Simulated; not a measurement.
# Rh4Tb2, r2SCAN: a self-consistent calculation at fixed positions

Program: an electronic-structure code (development build), plane waves with its own PAW datasets. The cell is a known structure type with other elements put in, at an estimated volume. It was generated, and needn't be a real material.

## Input

Lengths are in Å, energies in eV and positions fractional. Keys for the starting density, mixing and convergence are left out.

```yaml
crystal:
  lattice:
    - [0.0, 3.772911, 3.772911]
    - [3.772911, 0.0, 3.772911]
    - [3.772911, 3.772911, 0.0]
  atoms:
    - { symbol: Rh, position: [0.625, 0.625, 0.625] }
    - { symbol: Rh, position: [0.125, 0.625, 0.625] }
    - { symbol: Rh, position: [0.625, 0.625, 0.125] }
    - { symbol: Rh, position: [0.625, 0.125, 0.625] }
    - { symbol: Tb, position: [0.0, 0.0, 0.0] }
    - { symbol: Tb, position: [0.25, 0.25, 0.25] }
kpoints:
  mp_grid: { grid: [4, 4, 4], shift: [0.0, 0.0, 0.0] }
magnetization:
  spin_polarized: false
scf:
  occupations: { method: fermi_dirac }
  lower_state_search: standard
hamiltonian:
  pseudopotentials: { kind: paw }
  xc: r2scan
basis:
  ecutwfc: 500
```

## Result

- Free energy: -45567.9840 eV per cell, -7594.6640 eV per atom (its zero depends on the PAW datasets)
- Energy extrapolated to zero smearing: -45567.8347 eV per cell
- Valence electrons: 106
- k-points at the start of the run: 36 (the crystal's symmetry wasn't imposed)
- Spin: not polarised

Electrons near each atom are the smooth valence density's integral over a sphere (radii in Å: Rh 1.40, Tb 1.40). The spheres may overlap, only waves up to 11 Å⁻¹ are summed, and the values aren't ionic charges.

| Atom | Electrons |
|---|---|
| Rh 1 | 16.40 |
| Rh 2 | 16.40 |
| Rh 3 | 16.40 |
| Rh 4 | 16.40 |
| Tb 5 | 16.87 |
| Tb 6 | 16.87 |

Long-wave Fourier components of the smooth valence density, as its integral over the cell times exp(-iG·r), in electrons:

| h k l | d, Å | Re | Im |
|---|---|---|---|
| 0 1 0 | 4.357 | -4.62 | 4.62 |
| 1 0 0 | 4.357 | -4.62 | 4.62 |
| 0 0 1 | 4.357 | -4.62 | 4.62 |
| 1 1 1 | 4.357 | -4.62 | -4.62 |
| 1 -1 0 | 2.668 | 20.9 | 0.00 |
| 0 1 -1 | 2.668 | 20.9 | 0.00 |
| 1 0 -1 | 2.668 | 20.9 | 0.00 |
| 1 2 1 | 2.668 | 20.9 | 0.00 |
| 2 1 1 | 2.668 | 20.9 | 0.00 |
| 1 1 2 | 2.668 | 20.9 | 0.00 |
| 0 2 1 | 2.275 | 20.3 | 20.3 |
| 1 1 -1 | 2.275 | 20.3 | -20.3 |
| 1 2 0 | 2.275 | 20.3 | 20.3 |
| 1 -1 1 | 2.275 | 20.3 | -20.3 |

This state isn't known to be the ground state.
